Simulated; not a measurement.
# Ag2Cs2Cl6, PBE: a self-consistent calculation at fixed positions

Program: an electronic-structure code (development build), plane waves with its own PAW datasets. The cell is a known structure type with other elements put in, then strained and with its atoms displaced. It was generated, and needn't be a real material.

## Input

Lengths are in Å, energies in eV and positions fractional. Keys for the starting density, mixing and convergence are left out.

```yaml
crystal:
  lattice:
    - [-0.09111, 7.291893, -0.097018]
    - [7.763645, -0.09111, 0.015892]
    - [3.824736, 3.670791, -5.569117]
  atoms:
    - { symbol: Ag, position: [0.021946, 0.999255, 0.020407] }
    - { symbol: Ag, position: [0.489875, 0.504623, 0.001837] }
    - { symbol: Cs, position: [0.750413, 0.221616, 0.506252] }
    - { symbol: Cs, position: [0.243096, 0.747412, 0.495774] }
    - { symbol: Cl, position: [0.269199, 0.251769, 0.437819] }
    - { symbol: Cl, position: [0.725523, 0.733727, 0.582872] }
    - { symbol: Cl, position: [0.218802, 0.235661, 0.992507] }
    - { symbol: Cl, position: [0.213128, 0.778443, 0.013403] }
    - { symbol: Cl, position: [0.805017, 0.782763, 0.008326] }
    - { symbol: Cl, position: [0.767885, 0.231126, 0.004525] }
kpoints:
  mp_grid: { grid: [3, 3, 3], shift: [0.0, 0.0, 0.5] }
magnetization:
  spin_polarized: false
scf:
  occupations: { method: fermi_dirac }
  lower_state_search: "off"
hamiltonian:
  pseudopotentials: { kind: paw }
  xc: pbe
basis:
  ecutwfc: 420
```

## Result

- Free energy: -33009.8716 eV per cell, -3300.9872 eV per atom (its zero depends on the PAW datasets)
- Energy extrapolated to zero smearing: -33009.8508 eV per cell
- Valence electrons: 98
- k-points at the start of the run: 14
- Spin: not polarised

Electrons near each atom are the smooth valence density's integral over a sphere (radii in Å: Ag 1.40, Cs 1.40, Cl 1.28). The spheres may overlap, only waves up to 11 Å⁻¹ are summed, and the values aren't ionic charges.

| Atom | Electrons |
|---|---|
| Ag 1 | 18.29 |
| Ag 2 | 17.95 |
| Cs 3 | 6.68 |
| Cs 4 | 6.68 |
| Cl 5 | 6.19 |
| Cl 6 | 6.24 |
| Cl 7 | 6.32 |
| Cl 8 | 6.24 |
| Cl 9 | 6.19 |
| Cl 10 | 6.12 |

Long-wave Fourier components of the smooth valence density, as its integral over the cell times exp(-iG·r), in electrons:

| h k l | d, Å | Re | Im |
|---|---|---|---|
| 0 1 0 | 6.363 | 3.94 | 0.44 |
| 0 1 1 | 6.341 | -1.06 | -1.70 |
| 1 0 1 | 6.159 | 0.33 | -5.35 |
| 1 0 0 | 6.014 | 3.68 | -3.46 |
| 0 0 1 | 5.527 | 33.0 | -2.22 |
| 1 -1 0 | 5.378 | 32.4 | -1.36 |
| 1 1 1 | 5.250 | 32.3 | -4.12 |
| 1 -1 1 | 3.897 | 28.9 | -3.12 |
| 0 2 1 | 3.881 | 29.0 | 1.24 |
| 1 1 2 | 3.838 | 30.9 | -3.58 |
| 1 -1 -1 | 3.813 | 30.1 | -1.01 |
| 1 1 0 | 3.776 | 29.0 | 0.40 |
| 2 0 1 | 3.644 | 28.3 | -3.28 |
| 0 1 -1 | 3.333 | 4.73 | 2.34 |

This state isn't known to be the ground state.
